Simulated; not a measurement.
# CaTe, RPBE: a self-consistent calculation at fixed positions

Program: an electronic-structure code (development build), plane waves with its own PAW datasets. The cell matches entry 9008608 of the Crystallography Open Database, at 1.005 times its volume per atom.

## Input

Lengths are in Å, energies in eV and positions fractional. Keys for the starting density, mixing and convergence are left out.

```yaml
crystal:
  lattice:
    - [0.0, 3.17744996, 3.17744996]
    - [3.17744996, 0.0, 3.17744996]
    - [3.17744996, 3.17744996, 0.0]
  atoms:
    - { symbol: Ca, position: [0.0, 0.0, 0.0] }
    - { symbol: Te, position: [0.5, 0.5, 0.5] }
kpoints:
  mp_grid: { grid: [5, 5, 5], shift: [0.0, 0.0, 0.0] }
magnetization:
  spin_polarized: false
scf:
  occupations: { method: fermi_dirac }
  lower_state_search: "off"
hamiltonian:
  pseudopotentials: { kind: paw }
  xc: rpbe
basis:
  ecutwfc: 420
```

## Result

- Free energy: -8813.2844 eV per cell, -4406.6422 eV per atom (its zero depends on the PAW datasets)
- Energy extrapolated to zero smearing: -8813.2844 eV per cell
- Valence electrons: 26
- k-points at the start of the run: 10
- Spin: not polarised

Electrons near each atom are the smooth valence density's integral over a sphere (radii in Å: Ca 1.40, Te 1.40). The spheres may overlap, only waves up to 11 Å⁻¹ are summed, and the values aren't ionic charges.

| Atom | Electrons |
|---|---|
| Ca 1 | 8.38 |
| Te 2 | 14.25 |

Long-wave Fourier components of the smooth valence density, as its integral over the cell times exp(-iG·r), in electrons:

| h k l | d, Å | Re | Im |
|---|---|---|---|
| 0 0 1 | 3.669 | -4.60 | 0.00 |
| 0 1 0 | 3.669 | -4.60 | 0.00 |
| 1 0 0 | 3.669 | -4.60 | 0.00 |
| 1 1 1 | 3.669 | -4.60 | 0.00 |
| 0 1 1 | 3.177 | 15.7 | 0.00 |
| 1 0 1 | 3.177 | 15.7 | 0.00 |
| 1 1 0 | 3.177 | 15.7 | 0.00 |
| 0 1 -1 | 2.247 | 11.1 | 0.00 |
| 1 0 -1 | 2.247 | 11.1 | 0.00 |
| 1 1 2 | 2.247 | 11.1 | 0.00 |
| 1 2 1 | 2.247 | 11.1 | 0.00 |
| 1 -1 0 | 2.247 | 11.1 | 0.00 |
| 2 1 1 | 2.247 | 11.1 | 0.00 |
| 1 1 -1 | 1.916 | -2.18 | 0.00 |

This state isn't known to be the ground state.
